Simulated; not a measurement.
# Rb4Cu4, PBE: a self-consistent calculation at fixed positions

Program: an electronic-structure code (development build), plane waves with its own PAW datasets. The cell is a known structure type with other elements put in, then strained and with its atoms displaced. It was generated, and needn't be a real material.

## Input

Lengths are in Å, energies in eV and positions fractional. Keys for the starting density, mixing and convergence are left out.

```yaml
crystal:
  lattice:
    - [5.502666, -0.017673, -0.045182]
    - [-0.01441, 4.616726, 0.026409]
    - [-0.068496, 0.049104, 8.603236]
  atoms:
    - { symbol: Rb, position: [0.261152, 0.538164, 0.153105] }
    - { symbol: Rb, position: [0.753372, 0.510143, 0.850666] }
    - { symbol: Cu, position: [0.247748, 0.976913, 0.40069] }
    - { symbol: Cu, position: [0.766426, 0.025312, 0.585303] }
    - { symbol: Rb, position: [0.229088, 0.006188, 0.758627] }
    - { symbol: Rb, position: [0.722597, 0.035987, 0.265308] }
    - { symbol: Cu, position: [0.025795, 0.450008, 0.497469] }
    - { symbol: Cu, position: [0.530002, 0.503702, 0.506624] }
kpoints:
  mp_grid: { grid: [3, 4, 2], shift: [0.5, 0.0, 0.0] }
magnetization:
  spin_polarized: false
scf:
  occupations: { method: fermi_dirac }
  lower_state_search: "off"
hamiltonian:
  pseudopotentials: { kind: paw }
  xc: pbe
basis:
  ecutwfc: 420
```

## Result

- Free energy: -39565.5068 eV per cell, -4945.6884 eV per atom (its zero depends on the PAW datasets)
- Energy extrapolated to zero smearing: -39565.4541 eV per cell
- Valence electrons: 112
- k-points at the start of the run: 14
- Spin: not polarised

Electrons near each atom are the smooth valence density's integral over a sphere (radii in Å: Rb 1.40, Cu 1.40). The spheres may overlap, only waves up to 11 Å⁻¹ are summed, and the values aren't ionic charges.

| Atom | Electrons |
|---|---|
| Rb 1 | 7.51 |
| Rb 2 | 7.52 |
| Cu 3 | 18.32 |
| Cu 4 | 18.39 |
| Rb 5 | 7.53 |
| Rb 6 | 7.58 |
| Cu 7 | 18.31 |
| Cu 8 | 18.27 |

Long-wave Fourier components of the smooth valence density, as its integral over the cell times exp(-iG·r), in electrons:

| h k l | d, Å | Re | Im |
|---|---|---|---|
| 0 0 1 | 8.602 | -58.6 | -0.97 |
| 1 0 0 | 5.502 | 1.52 | 0.33 |
| 1 0 -1 | 4.669 | 14.8 | -4.07 |
| 0 1 0 | 4.616 | 0.67 | -4.85 |
| 1 0 1 | 4.601 | -18.4 | 0.12 |
| 0 0 2 | 4.301 | 30.8 | 2.13 |
| 0 1 1 | 4.087 | 0.65 | 4.50 |
| 0 1 -1 | 4.049 | -4.06 | 7.57 |
| 1 -1 0 | 3.547 | -3.10 | 4.32 |
| 1 1 0 | 3.526 | 8.16 | -6.19 |
| 1 0 -2 | 3.415 | -17.7 | 2.26 |
| 1 0 2 | 3.362 | 20.1 | 3.99 |
| 1 -1 -1 | 3.302 | 0.77 | -11.0 |
| 1 1 -1 | 3.264 | -4.87 | 3.99 |

This state isn't known to be the ground state.
